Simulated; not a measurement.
# Li6P2O8, PBE: a self-consistent calculation at fixed positions

Program: an electronic-structure code (development build), plane waves with its own PAW datasets. The cell is strained, with displaced atoms. It was generated, and needn't be a real material.

## Input

Lengths are in Å, energies in eV and positions fractional. Keys for the starting density, mixing and convergence are left out.

```yaml
crystal:
  lattice:
    - [6.080527, 0.000385, 0.057521]
    - [0.000329, 5.16105, 0.053663]
    - [0.045673, 0.04973, 4.665123]
  atoms:
    - { symbol: Li, position: [0.240166, 0.311439, 0.957643] }
    - { symbol: Li, position: [0.247133, 0.650985, 0.443937] }
    - { symbol: Li, position: [0.759223, 0.333456, 0.991187] }
    - { symbol: Li, position: [0.753342, 0.660569, 0.512871] }
    - { symbol: Li, position: [0.524576, 0.844409, 0.007317] }
    - { symbol: Li, position: [0.984975, 0.161607, 0.493352] }
    - { symbol: P, position: [0.022315, 0.832477, 0.047619] }
    - { symbol: P, position: [0.483245, 0.191841, 0.484398] }
    - { symbol: O, position: [0.203221, 0.698455, 0.931299] }
    - { symbol: O, position: [0.301068, 0.293718, 0.395171] }
    - { symbol: O, position: [0.802939, 0.673215, 0.886411] }
    - { symbol: O, position: [0.689186, 0.294631, 0.390389] }
    - { symbol: O, position: [0.008126, 0.099543, 0.933157] }
    - { symbol: O, position: [0.524155, 0.885121, 0.422917] }
    - { symbol: O, position: [0.500765, 0.175571, 0.839845] }
    - { symbol: O, position: [0.966919, 0.827008, 0.339744] }
kpoints:
  mp_grid: { grid: [3, 4, 4], shift: [0.0, 0.0, 0.5] }
magnetization:
  spin_polarized: false
scf:
  occupations: { method: fermi_dirac }
  lower_state_search: "off"
hamiltonian:
  pseudopotentials: { kind: paw }
  xc: pbe
basis:
  ecutwfc: 420
```

## Result

- Free energy: -7291.2953 eV per cell, -455.7060 eV per atom (its zero depends on the PAW datasets)
- Energy extrapolated to zero smearing: -7291.2953 eV per cell
- Valence electrons: 76
- k-points at the start of the run: 24
- Spin: not polarised

Electrons near each atom are the smooth valence density's integral over a sphere (radii in Å: Li 1.40, P 1.39, O 0.95). The spheres may overlap, only waves up to 11 Å⁻¹ are summed, and the values aren't ionic charges.

| Atom | Electrons |
|---|---|
| Li 1 | 4.15 |
| Li 2 | 3.41 |
| Li 3 | 4.10 |
| Li 4 | 4.67 |
| Li 5 | 3.65 |
| Li 6 | 3.42 |
| P 7 | 11.02 |
| P 8 | 11.05 |
| O 9 | 6.06 |
| O 10 | 6.23 |
| O 11 | 5.81 |
| O 12 | 6.09 |
| O 13 | 6.04 |
| O 14 | 5.86 |
| O 15 | 5.87 |
| O 16 | 6.13 |

Long-wave Fourier components of the smooth valence density, as its integral over the cell times exp(-iG·r), in electrons:

| h k l | d, Å | Re | Im |
|---|---|---|---|
| 1 0 0 | 6.080 | -0.23 | 1.56 |
| 0 1 0 | 5.160 | 7.07 | -0.57 |
| 0 0 1 | 4.664 | 0.85 | -2.36 |
| 1 -1 0 | 3.934 | 1.80 | -9.79 |
| 1 1 0 | 3.934 | -1.51 | 9.70 |
| 1 0 1 | 3.735 | 9.21 | -2.69 |
| 1 0 -1 | 3.667 | 9.66 | -1.50 |
| 0 1 1 | 3.497 | 0.72 | 3.83 |
| 0 1 -1 | 3.424 | -0.79 | 5.72 |
| 1 1 1 | 3.050 | 5.87 | -4.65 |
| 2 0 0 | 3.040 | 2.40 | -0.48 |
| 1 -1 -1 | 3.013 | -1.25 | -0.32 |
| 1 -1 1 | 3.002 | 1.15 | -1.81 |
| 1 1 -1 | 2.966 | 1.28 | 1.06 |

This state isn't known to be the ground state.
